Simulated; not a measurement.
# Cd2Cl2O2H2, r2SCAN: a self-consistent calculation at fixed positions

Program: an electronic-structure code (development build), plane waves with its own PAW datasets. The cell is strained, with displaced atoms. It was generated, and needn't be a real material.

## Input

Lengths are in Å, energies in eV and positions fractional. Keys for the starting density, mixing and convergence are left out.

```yaml
crystal:
  lattice:
    - [1.837649, 3.152608, -0.001079]
    - [-1.76578, 3.111115, 0.010533]
    - [-0.032581, 0.015316, 10.293607]
  atoms:
    - { symbol: Cd, position: [0.337083, 0.33095, 0.999507] }
    - { symbol: Cd, position: [0.667252, 0.678953, 0.505384] }
    - { symbol: Cl, position: [0.357157, 0.329784, 0.340111] }
    - { symbol: Cl, position: [0.676744, 0.657219, 0.843023] }
    - { symbol: O, position: [0.985658, 0.004466, 0.104837] }
    - { symbol: O, position: [0.987016, 0.989713, 0.593212] }
    - { symbol: H, position: [0.99304, 0.004032, 0.005069] }
    - { symbol: H, position: [0.986373, 0.998314, 0.497366] }
kpoints:
  mp_grid: { grid: [6, 6, 2], shift: [0.5, 0.0, 0.5] }
magnetization:
  spin_polarized: false
scf:
  occupations: { method: fermi_dirac }
  lower_state_search: "off"
hamiltonian:
  pseudopotentials: { kind: paw }
  xc: r2scan
basis:
  ecutwfc: 500
```

## Result

- Free energy: -19874.3056 eV per cell, -2484.2882 eV per atom (its zero depends on the PAW datasets)
- Energy extrapolated to zero smearing: -19874.3056 eV per cell
- Valence electrons: 68
- k-points at the start of the run: 36
- Spin: not polarised

Electrons near each atom are the smooth valence density's integral over a sphere (radii in Å: Cd 1.40, Cl 1.28, O 0.95, H 0.66). The spheres may overlap, only waves up to 11 Å⁻¹ are summed, and the values aren't ionic charges.

| Atom | Electrons |
|---|---|
| Cd 1 | 18.69 |
| Cd 2 | 18.74 |
| Cl 3 | 6.23 |
| Cl 4 | 6.25 |
| O 5 | 5.72 |
| O 6 | 5.81 |
| H 7 | 0.99 |
| H 8 | 1.08 |

Long-wave Fourier components of the smooth valence density, as its integral over the cell times exp(-iG·r), in electrons:

| h k l | d, Å | Re | Im |
|---|---|---|---|
| 0 0 1 | 10.293 | -0.15 | 0.22 |
| 0 0 2 | 5.147 | 34.5 | -1.35 |
| 0 0 3 | 3.431 | -0.89 | 2.06 |
| 1 0 0 | 3.154 | -7.77 | 1.50 |
| 1 1 0 | 3.131 | -7.68 | 1.89 |
| 0 1 0 | 3.092 | -6.13 | 0.40 |
| 1 0 -1 | 3.019 | 5.06 | -20.0 |
| 1 0 1 | 3.012 | -5.42 | -19.9 |
| 1 1 1 | 2.998 | 5.95 | 18.0 |
| 1 1 -1 | 2.993 | -4.74 | 19.8 |
| 0 1 1 | 2.967 | -6.61 | -21.5 |
| 0 1 -1 | 2.956 | 4.40 | -20.1 |
| 1 0 -2 | 2.694 | -8.90 | 10.8 |
| 1 0 2 | 2.684 | -6.63 | -9.98 |

This state isn't known to be the ground state.
